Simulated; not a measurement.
# Ba3Sb4Li4, a composed functional: a self-consistent calculation at fixed positions

Program: an electronic-structure code (development build), plane waves with its own PAW datasets. The cell is a known structure type with other elements put in, then strained and with its atoms displaced. It was generated, and needn't be a real material.

## Input

Lengths are in Å, energies in eV and positions fractional. Keys for the starting density, mixing and convergence are left out.

```yaml
crystal:
  lattice:
    - [0.001247, 7.571774, 0.074175]
    - [5.005424, 0.000818, -0.040425]
    - [2.57056, 3.70542, -8.189814]
  atoms:
    - { symbol: Ba, position: [0.004712, 0.002007, 0.992826] }
    - { symbol: Ba, position: [0.618963, 0.131067, 0.738626] }
    - { symbol: Ba, position: [0.363401, 0.86402, 0.265503] }
    - { symbol: Sb, position: [0.675547, 0.496979, 0.003835] }
    - { symbol: Sb, position: [0.335959, 0.491752, 0.003829] }
    - { symbol: Sb, position: [0.217211, 0.20983, 0.57655] }
    - { symbol: Sb, position: [0.786984, 0.782305, 0.427355] }
    - { symbol: Li, position: [0.61132, 0.305043, 0.356944] }
    - { symbol: Li, position: [0.01479, 0.307618, 0.365246] }
    - { symbol: Li, position: [0.370446, 0.661495, 0.641979] }
    - { symbol: Li, position: [0.972924, 0.683671, 0.64353] }
kpoints:
  mp_grid: { grid: [3, 4, 3], shift: [0.0, 0.5, 0.0] }
magnetization:
  spin_polarized: false
scf:
  occupations: { method: fermi_dirac }
  lower_state_search: "off"
hamiltonian:
  pseudopotentials: { kind: paw }
  xc: { exchange: pbe, correlation: pbe }
basis:
  ecutwfc: 420
```

## Result

- Free energy: -44614.8295 eV per cell, -4055.8936 eV per atom (its zero depends on the PAW datasets)
- Energy extrapolated to zero smearing: -44614.8256 eV per cell
- Valence electrons: 102
- k-points at the start of the run: 18
- Spin: not polarised

Electrons near each atom are the smooth valence density's integral over a sphere (radii in Å: Ba 1.40, Sb 1.40, Li 1.40). The spheres may overlap, only waves up to 11 Å⁻¹ are summed, and the values aren't ionic charges.

| Atom | Electrons |
|---|---|
| Ba 1 | 7.37 |
| Ba 2 | 7.39 |
| Ba 3 | 7.39 |
| Sb 4 | 13.29 |
| Sb 5 | 13.30 |
| Sb 6 | 13.20 |
| Sb 7 | 13.17 |
| Li 8 | 2.61 |
| Li 9 | 2.58 |
| Li 10 | 2.60 |
| Li 11 | 2.59 |

Long-wave Fourier components of the smooth valence density, as the integral over the cell of the density times exp(-iG·r), in electrons:

| h k l | d, Å | Re | Im |
|---|---|---|---|
| 0 0 1 | 8.205 | 2.92 | 0.11 |
| 1 0 0 | 6.926 | -8.79 | -0.45 |
| 1 0 1 | 6.824 | -7.43 | 0.55 |
| 0 1 1 | 4.809 | -7.54 | -0.20 |
| 0 1 0 | 4.766 | -7.70 | -0.92 |
| 1 0 -1 | 4.476 | -14.0 | 0.15 |
| 1 0 2 | 4.393 | -13.8 | 1.99 |
| 1 1 1 | 4.176 | 24.8 | -1.18 |
| 1 -1 0 | 4.174 | 25.8 | -2.13 |
| 0 0 2 | 4.102 | 28.3 | -0.61 |
| 2 0 1 | 3.785 | 17.4 | 0.61 |
| 1 -1 -1 | 3.757 | -1.78 | -0.58 |
| 1 1 2 | 3.726 | -1.44 | -0.29 |
| 0 1 2 | 3.723 | -29.2 | 1.04 |

This state isn't known to be the ground state.
